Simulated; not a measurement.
# GeLuIn, r2SCAN: a self-consistent calculation at fixed positions

Program: an electronic-structure code (development build), plane waves with its own PAW datasets. The cell is a known structure type with other elements put in, then strained and with its atoms displaced. It was generated, and needn't be a real material.

## Input

Lengths are in Å, energies in eV and positions fractional. Keys for the starting density, mixing and convergence are left out.

```yaml
crystal:
  lattice:
    - [0.031267, 3.413562, 3.353314]
    - [3.372043, 0.003089, 3.381492]
    - [3.386347, 3.456044, -0.011215]
  atoms:
    - { symbol: Ge, position: [0.504585, 0.514085, 0.498235] }
    - { symbol: Lu, position: [0.76427, 0.747027, 0.741479] }
    - { symbol: In, position: [0.24552, 0.224949, 0.261643] }
kpoints:
  mp_grid: { grid: [5, 5, 5], shift: [0.0, 0.5, 0.5] }
magnetization:
  spin_polarized: false
scf:
  occupations: { method: gaussian, width: 0.0212 }
  lower_state_search: "off"
hamiltonian:
  pseudopotentials: { kind: paw }
  xc: r2scan
basis:
  ecutwfc: 500
```

## Result

- Free energy: -24658.9069 eV per cell, -8219.6356 eV per atom (its zero depends on the PAW datasets)
- Energy extrapolated to zero smearing: -24658.9068 eV per cell
- Valence electrons: 52
- k-points at the start of the run: 63
- Spin: not polarised

Electrons near each atom are the smooth valence density's integral over a sphere (radii in Å: Ge 1.40, Lu 1.40, In 1.40). The spheres may overlap, only waves up to 11 Å⁻¹ are summed, and the values aren't ionic charges.

| Atom | Electrons |
|---|---|
| Ge 1 | 13.04 |
| Lu 2 | 22.78 |
| In 3 | 11.45 |

Long-wave Fourier components of the smooth valence density, as its integral over the cell times exp(-iG·r), in electrons:

| h k l | d, Å | Re | Im |
|---|---|---|---|
| 0 0 1 | 3.939 | -12.8 | 10.2 |
| 1 1 1 | 3.923 | -12.4 | -9.18 |
| 0 1 0 | 3.918 | -9.93 | 11.4 |
| 1 0 0 | 3.875 | -9.00 | 10.5 |
| 1 0 1 | 3.433 | -16.3 | 0.86 |
| 1 1 0 | 3.373 | -16.0 | -1.46 |
| 0 1 1 | 3.363 | -16.1 | -2.83 |
| 0 1 -1 | 2.420 | 29.2 | 0.03 |
| 1 1 2 | 2.419 | 29.3 | -0.02 |
| 2 1 1 | 2.392 | 28.8 | -1.86 |
| 1 2 1 | 2.388 | 28.7 | -0.01 |
| 1 -1 0 | 2.386 | 28.9 | -1.86 |
| 1 0 -1 | 2.376 | 28.7 | -1.82 |
| 1 0 2 | 2.076 | -6.61 | -8.08 |

This state isn't known to be the ground state.
